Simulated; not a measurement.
# Ag, PBE: a self-consistent calculation at fixed positions

Program: an electronic-structure code (development build), plane waves with its own PAW datasets. The system is an isolated atom, molecule or cluster in a periodic box.

## Input

Lengths are in Å, energies in eV and positions fractional. Keys for the starting density, mixing and convergence are left out.

```yaml
crystal:
  lattice:
    - [5.286502, 0.0, 0.0]
    - [0.0, 8.771101, 0.0]
    - [0.0, 0.0, 9.691843]
  atoms:
    - { symbol: Ag, position: [0.84346, 0.571599, 0.46359] }
kpoints:
  mp_grid: { grid: [1, 1, 1], shift: [0.0, 0.0, 0.0] }
magnetization:
  spin_polarized: false
scf:
  occupations: { method: fermi_dirac }
  lower_state_search: "off"
hamiltonian:
  pseudopotentials: { kind: paw }
  xc: pbe
basis:
  ecutwfc: 420
```

## Result

- Free energy: -7588.2214 eV per cell, -7588.2214 eV per atom (its zero depends on the PAW datasets)
- Energy extrapolated to zero smearing: -7588.1521 eV per cell
- Valence electrons: 19
- k-points at the start of the run: 1
- Spin: not polarised

Electrons near each atom are the smooth valence density's integral over a sphere (radii in Å: Ag 1.40). The spheres may overlap, only waves up to 11 Å⁻¹ are summed, and the values aren't ionic charges.

| Atom | Electrons |
|---|---|
| Ag 1 | 17.77 |

Long-wave Fourier components of the smooth valence density, as its integral over the cell times exp(-iG·r), in electrons:

| h k l | d, Å | Re | Im |
|---|---|---|---|
| 0 0 1 | 9.692 | -17.7 | -4.12 |
| 0 1 0 | 8.771 | -16.2 | 7.82 |
| 0 1 1 | 6.503 | 16.8 | -3.78 |
| 0 1 -1 | 6.503 | 13.4 | -10.8 |
| 1 0 0 | 5.287 | 9.07 | 13.6 |
| 0 0 2 | 4.846 | 14.4 | 7.08 |
| 1 0 1 | 4.641 | -5.52 | -14.7 |
| 1 0 -1 | 4.641 | -11.5 | -10.8 |
| 1 1 0 | 4.528 | -13.4 | -7.94 |
| 1 -1 0 | 4.528 | -2.14 | -15.5 |
| 0 2 0 | 4.386 | 9.63 | -12.1 |
| 0 1 2 | 4.242 | -15.3 | -0.12 |
| 0 1 -2 | 4.242 | -9.42 | 12.0 |
| 1 1 1 | 4.102 | 10.9 | 10.4 |

This state isn't known to be the ground state.
